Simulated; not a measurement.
# Se4Hf2, PBE: a self-consistent calculation at fixed positions

Program: an electronic-structure code (development build), plane waves with its own PAW datasets. The cell is a known structure type with other elements put in, at an estimated volume. It was generated, and needn't be a real material.

## Input

Lengths are in Å, energies in eV and positions fractional. Keys for the starting density, mixing and convergence are left out.

```yaml
crystal:
  lattice:
    - [0.0, 4.242527, 4.242527]
    - [4.242527, 0.0, 4.242527]
    - [4.242527, 4.242527, 0.0]
  atoms:
    - { symbol: Se, position: [0.625, 0.625, 0.625] }
    - { symbol: Se, position: [0.125, 0.625, 0.625] }
    - { symbol: Se, position: [0.625, 0.625, 0.125] }
    - { symbol: Se, position: [0.625, 0.125, 0.625] }
    - { symbol: Hf, position: [0.0, 0.0, 0.0] }
    - { symbol: Hf, position: [0.25, 0.25, 0.25] }
kpoints:
  mp_grid: { grid: [4, 4, 4], shift: [0.0, 0.0, 0.0] }
magnetization:
  spin_polarized: false
scf:
  occupations: { method: fermi_dirac }
  lower_state_search: "off"
hamiltonian:
  pseudopotentials: { kind: paw }
  xc: pbe
basis:
  ecutwfc: 420
```

## Result

- Free energy: -53314.9254 eV per cell, -8885.8209 eV per atom (its zero depends on the PAW datasets)
- Energy extrapolated to zero smearing: -53314.7653 eV per cell
- Valence electrons: 116
- k-points at the start of the run: 8
- Spin: not polarised

Electrons near each atom are the smooth valence density's integral over a sphere (radii in Å: Se 1.40, Hf 1.40). The spheres may overlap, only waves up to 11 Å⁻¹ are summed, and the values aren't ionic charges.

| Atom | Electrons |
|---|---|
| Se 1 | 14.71 |
| Se 2 | 14.71 |
| Se 3 | 14.71 |
| Se 4 | 14.71 |
| Hf 5 | 23.48 |
| Hf 6 | 23.48 |

Long-wave Fourier components of the smooth valence density, as the integral over the cell of the density times exp(-iG·r), in electrons:

| h k l | d, Å | Re | Im |
|---|---|---|---|
| 0 0 1 | 4.899 | 2.52 | -2.52 |
| 0 1 0 | 4.899 | 2.52 | -2.52 |
| 1 0 0 | 4.899 | 2.52 | -2.52 |
| 1 1 1 | 4.899 | 2.52 | 2.52 |
| 0 1 -1 | 3.000 | 34.3 | 0.00 |
| 1 0 -1 | 3.000 | 34.3 | 0.00 |
| 1 1 2 | 3.000 | 34.3 | 0.00 |
| 1 2 1 | 3.000 | 34.3 | 0.00 |
| 1 -1 0 | 3.000 | 34.3 | 0.00 |
| 2 1 1 | 3.000 | 34.3 | 0.00 |
| 0 1 2 | 2.558 | 29.0 | 29.0 |
| 0 2 1 | 2.558 | 29.0 | 29.0 |
| 1 0 2 | 2.558 | 29.0 | 29.0 |
| 1 1 -1 | 2.558 | 29.0 | -29.0 |

This state isn't known to be the ground state.
